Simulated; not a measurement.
# S2TlCo2, a composed functional: a self-consistent calculation at fixed positions

Program: an electronic-structure code (development build), plane waves with its own PAW datasets. The cell matches entry 1524706 of the Crystallography Open Database, at 1.048 times its volume per atom.

## Input

Lengths are in Å, energies in eV and positions fractional. Keys for the starting density, mixing and convergence are left out.

```yaml
crystal:
  lattice:
    - [-1.9002037, 1.9002037, 6.58087119]
    - [1.9002037, -1.9002037, 6.58087119]
    - [1.9002037, 1.9002037, -6.58087119]
  atoms:
    - { symbol: S, position: [0.3474, 0.3474, 0.0] }
    - { symbol: S, position: [0.6526, 0.6526, 0.0] }
    - { symbol: Tl, position: [0.0, 0.0, 0.0] }
    - { symbol: Co, position: [0.75, 0.25, 0.5] }
    - { symbol: Co, position: [0.25, 0.75, 0.5] }
kpoints:
  mp_grid: { grid: [5, 5, 7], shift: [0.5, 0.5, 0.5] }
magnetization:
  spin_polarized: false
scf:
  occupations: { method: gaussian, width: 0.2711 }
  lower_state_search: "off"
hamiltonian:
  pseudopotentials: { kind: paw }
  xc: { exchange: { rpbe: 0.72, b88: 0.28 }, correlation: pbesol }
basis:
  ecutwfc: 420
```

## Result

- Free energy: -23574.3778 eV per cell, -4714.8756 eV per atom (its zero depends on the PAW datasets)
- Energy extrapolated to zero smearing: -23574.2419 eV per cell
- Valence electrons: 59
- k-points at the start of the run: 54
- Spin: not polarised

Electrons near each atom are the smooth valence density's integral over a sphere (radii in Å: S 1.32, Tl 1.40, Co 1.39). The spheres may overlap, only waves up to 11 Å⁻¹ are summed, and the values aren't ionic charges.

| Atom | Electrons |
|---|---|
| S 1 | 5.45 |
| S 2 | 5.45 |
| Tl 3 | 11.18 |
| Co 4 | 16.92 |
| Co 5 | 16.92 |

Long-wave Fourier components of the smooth valence density, as its integral over the cell times exp(-iG·r), in electrons:

| h k l | d, Å | Re | Im |
|---|---|---|---|
| 1 1 -1 | 6.581 | -24.0 | 0.00 |
| 1 0 -1 | 3.651 | 4.30 | 0.00 |
| 0 1 0 | 3.651 | 4.30 | 0.00 |
| 0 1 -1 | 3.651 | 4.30 | 0.00 |
| 1 0 0 | 3.651 | 4.30 | 0.00 |
| 2 2 -2 | 3.290 | 29.2 | 0.00 |
| 2 1 -2 | 2.873 | 11.2 | 0.00 |
| 1 2 -2 | 2.873 | 11.2 | 0.00 |
| 1 2 -1 | 2.873 | 11.2 | 0.00 |
| 2 1 -1 | 2.873 | 11.2 | 0.00 |
| 0 0 1 | 2.687 | -13.4 | 0.00 |
| 1 -1 0 | 2.687 | -13.4 | 0.00 |
| 0 2 -1 | 2.488 | 27.0 | 0.00 |
| 1 1 0 | 2.488 | 27.0 | 0.00 |

This state isn't known to be the ground state.
